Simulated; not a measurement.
# Te10Nb2, r2SCAN with spin-orbit coupling: a self-consistent calculation at fixed positions

Program: an electronic-structure code (development build), plane waves with its own PAW datasets. The cell is a known structure type with other elements put in, at an estimated volume. It was generated, and needn't be a real material.

## Input

Lengths are in Å, energies in eV and positions fractional. Keys for the starting density, mixing and convergence are left out.

```yaml
crystal:
  lattice:
    - [7.091473, 0.0, 0.0]
    - [-3.150516, 9.113566, 0.0]
    - [-2.87462, -1.105676, 5.74428]
  atoms:
    - { symbol: Te, position: [0.38835, 0.14923, 0.87292] }
    - { symbol: Te, position: [0.61165, 0.85077, 0.12708] }
    - { symbol: Te, position: [0.18661, 0.44153, 0.92188] }
    - { symbol: Te, position: [0.81339, 0.55847, 0.07812] }
    - { symbol: Te, position: [0.00512, 0.25115, 0.3154] }
    - { symbol: Te, position: [0.99488, 0.74885, 0.6846] }
    - { symbol: Nb, position: [0.22431, 0.22421, 0.10658] }
    - { symbol: Nb, position: [0.77569, 0.77579, 0.89342] }
    - { symbol: Te, position: [0.18927, 0.95452, 0.24832] }
    - { symbol: Te, position: [0.81073, 0.04548, 0.75168] }
    - { symbol: Te, position: [0.59212, 0.33643, 0.46177] }
    - { symbol: Te, position: [0.40788, 0.66357, 0.53823] }
kpoints:
  mp_grid: { grid: [3, 2, 3], shift: [0.0, 0.0, 0.0] }
magnetization:
  noncollinear: true
  spin_orbit: true
scf:
  occupations: { method: fermi_dirac, width: 0.0965 }
hamiltonian:
  pseudopotentials: { kind: paw_fr }
  xc: r2scan
basis:
  ecutwfc: 500
```

## Result

- Free energy: -78947.5378 eV per cell, -6578.9615 eV per atom (its zero depends on the PAW datasets)
- Energy extrapolated to zero smearing: -78947.3791 eV per cell
- Valence electrons: 186
- k-points at the start of the run: 10
- Spin: spinor wavefunctions, with every site's spin moment under 0.01 μB

Electrons near each atom are the smooth valence density's integral over a sphere (radii in Å: Te 1.40, Nb 1.40). The spheres may overlap, only waves up to 11 Å⁻¹ are summed, and the values aren't ionic charges.

| Atom | Electrons |
|---|---|
| Te 1 | 14.07 |
| Te 2 | 14.07 |
| Te 3 | 14.13 |
| Te 4 | 14.13 |
| Te 5 | 14.06 |
| Te 6 | 14.06 |
| Nb 7 | 11.89 |
| Nb 8 | 11.89 |
| Te 9 | 14.08 |
| Te 10 | 14.08 |
| Te 11 | 14.13 |
| Te 12 | 14.13 |

Long-wave Fourier components of the smooth valence density, as its integral over the cell times exp(-iG·r), in electrons:

| h k l | d, Å | Re | Im |
|---|---|---|---|
| 0 1 0 | 8.949 | 6.61 | 0.00 |
| 1 -1 0 | 6.079 | 25.1 | 0.00 |
| 1 0 0 | 5.908 | 7.74 | 0.00 |
| 0 0 1 | 5.744 | 22.6 | 0.00 |
| 1 0 -1 | 5.668 | 19.9 | 0.00 |
| 0 1 -1 | 5.312 | 20.4 | 0.00 |
| 1 -1 -1 | 5.207 | 19.2 | 0.00 |
| 0 2 0 | 4.475 | -22.4 | 0.00 |
| 0 1 1 | 4.466 | -8.95 | 0.00 |
| 1 1 -1 | 4.457 | -11.3 | 0.00 |
| 1 -2 0 | 4.452 | 7.92 | 0.00 |
| 1 1 0 | 4.256 | -21.8 | 0.00 |
| 0 2 -1 | 3.906 | -5.50 | 0.00 |
| 1 -2 -1 | 3.845 | -11.4 | 0.00 |

This state isn't known to be the ground state.
